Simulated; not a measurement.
# ZnCl5, B3LYP: a self-consistent calculation at fixed positions

Program: an electronic-structure code (development build), plane waves with its own PAW datasets. The system is an isolated atom, molecule or cluster in a periodic box.

## Input

Lengths are in Å, energies in eV and positions fractional. Keys for the starting density, mixing and convergence are left out.

```yaml
crystal:
  lattice:
    - [12.013641, 0.0, 0.0]
    - [0.0, 12.249934, 0.0]
    - [0.0, 0.0, 13.092147]
  atoms:
    - { symbol: Zn, position: [0.501110106, 0.500732801, 0.530613313], spin: 1.0 }
    - { symbol: Cl, position: [0.386133419, 0.420312365, 0.626264143] }
    - { symbol: Cl, position: [0.501945308, 0.470610767, 0.373735857] }
    - { symbol: Cl, position: [0.614114406, 0.611218285, 0.596098585] }
    - { symbol: Cl, position: [0.612400109, 0.371896931, 0.556001201] }
    - { symbol: Cl, position: [0.385885594, 0.628103069, 0.512595866] }
kpoints:
  mp_grid: { grid: [1, 1, 1], shift: [0, 0, 0] }
magnetization:
  spin_polarized: true
scf:
  occupations: { method: fermi_dirac, width: 0.0382 }
hamiltonian:
  pseudopotentials: { kind: paw }
  xc: b3lyp
basis:
  ecutwfc: 420
```

## Result

- Free energy: -8750.1323 eV per cell, -1458.3554 eV per atom (its zero depends on the PAW datasets)
- Energy extrapolated to zero smearing: -8750.1323 eV per cell
- Valence electrons: 47
- k-points at the start of the run: 1
- Spin: collinear
- Total spin moment of the cell: about 3.0 μB

Electrons near each atom are the smooth valence density's integral over a sphere (radii in Å: Zn 1.40, Cl 1.28). The spheres may overlap, only waves up to 11 Å⁻¹ are summed, and the values aren't ionic charges. The spin moments are the program's own, from other spheres that don't overlap.

| Atom | Electrons | Spin moment, μB |
|---|---|---|
| Zn 1 | 12.63 | 0.14 |
| Cl 2 | 6.12 | 0.39 |
| Cl 3 | 6.16 | 0.33 |
| Cl 4 | 6.13 | 0.36 |
| Cl 5 | 6.12 | 0.44 |
| Cl 6 | 6.12 | 0.44 |

Long-wave Fourier components of the smooth valence density, as its integral over the cell times exp(-iG·r), in electrons:

| h k l | d, Å | Re | Im |
|---|---|---|---|
| 0 0 1 | 13.092 | -39.5 | 8.88 |
| 0 1 0 | 12.250 | -38.5 | -0.08 |
| 1 0 0 | 12.014 | -38.5 | 0.12 |
| 0 1 1 | 8.945 | 32.5 | -7.09 |
| 0 1 -1 | 8.945 | 32.0 | 5.62 |
| 1 0 1 | 8.852 | 32.0 | -6.21 |
| 1 0 -1 | 8.852 | 32.9 | 5.48 |
| 1 1 0 | 8.577 | 33.5 | 0.70 |
| 1 -1 0 | 8.577 | 31.0 | -0.03 |
| 1 1 1 | 7.175 | -29.2 | 2.74 |
| 1 1 -1 | 7.175 | -29.1 | -2.11 |
| 1 -1 1 | 7.175 | -25.1 | 5.41 |
| 1 -1 -1 | 7.175 | -24.9 | -6.03 |
| 0 0 2 | 6.546 | 22.4 | -14.5 |

This state isn't known to be the ground state.
